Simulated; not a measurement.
# PdI2Cs2Br4, PBE: a self-consistent calculation at fixed positions

Program: an electronic-structure code (development build), plane waves with its own PAW datasets. The cell matches entry 1535198 of the Crystallography Open Database, at 1.001 times its volume per atom.

## Input

Lengths are in Å, energies in eV and positions fractional. Keys for the starting density, mixing and convergence are left out.

```yaml
crystal:
  lattice:
    - [-4.246199, 4.246199, 4.544148]
    - [4.246199, -4.246199, 4.544148]
    - [4.246199, 4.246199, -4.544148]
  atoms:
    - { symbol: Pd, position: [0.0, 0.0, 0.0] }
    - { symbol: I, position: [0.34815, 0.34815, 0.0] }
    - { symbol: I, position: [0.65185, 0.65185, 0.0] }
    - { symbol: Cs, position: [0.75, 0.25, 0.5] }
    - { symbol: Cs, position: [0.25, 0.75, 0.5] }
    - { symbol: Br, position: [0.20356, 0.20356, 0.40712] }
    - { symbol: Br, position: [0.20356, 0.79644, 0.0] }
    - { symbol: Br, position: [0.79644, 0.79644, 0.59288] }
    - { symbol: Br, position: [0.79644, 0.20356, 0.0] }
kpoints:
  mp_grid: { grid: [3, 3, 3], shift: [0.0, 0.0, 0.0] }
magnetization:
  spin_polarized: false
scf:
  occupations: { method: cold, width: 0.0543 }
  lower_state_search: "off"
hamiltonian:
  pseudopotentials: { kind: paw }
  xc: pbe
basis:
  ecutwfc: 420
```

## Result

- Free energy: -44481.5043 eV per cell, -4942.3894 eV per atom (its zero depends on the PAW datasets)
- Energy extrapolated to zero smearing: -44481.5043 eV per cell
- Valence electrons: 98
- k-points at the start of the run: 6
- Spin: not polarised

Electrons near each atom are the smooth valence density's integral over a sphere (radii in Å: Pd 1.40, I 1.40, Cs 1.40, Br 1.40). The spheres may overlap, only waves up to 11 Å⁻¹ are summed, and the values aren't ionic charges.

| Atom | Electrons |
|---|---|
| Pd 1 | 17.34 |
| I 2 | 15.03 |
| I 3 | 15.03 |
| Cs 4 | 6.68 |
| Cs 5 | 6.68 |
| Br 6 | 6.10 |
| Br 7 | 6.10 |
| Br 8 | 6.10 |
| Br 9 | 6.10 |

Long-wave Fourier components of the smooth valence density, as its integral over the cell times exp(-iG·r), in electrons:

| h k l | d, Å | Re | Im |
|---|---|---|---|
| 0 1 0 | 6.205 | 5.56 | 0.00 |
| 0 1 -1 | 6.205 | 5.56 | 0.00 |
| 1 0 0 | 6.205 | 5.56 | 0.00 |
| 1 0 -1 | 6.205 | 5.56 | 0.00 |
| 0 0 1 | 6.005 | 34.0 | 0.00 |
| 1 -1 0 | 6.005 | 34.0 | 0.00 |
| 1 1 -1 | 4.544 | 14.2 | 0.00 |
| 1 -1 1 | 4.246 | 34.3 | 0.00 |
| 1 -1 -1 | 4.246 | 34.3 | 0.00 |
| 0 2 -1 | 3.624 | 14.8 | 0.00 |
| 1 1 0 | 3.624 | 14.8 | 0.00 |
| 1 1 -2 | 3.624 | 14.8 | 0.00 |
| 2 0 -1 | 3.624 | 14.8 | 0.00 |
| 0 1 1 | 3.504 | -3.85 | 0.00 |

This state isn't known to be the ground state.
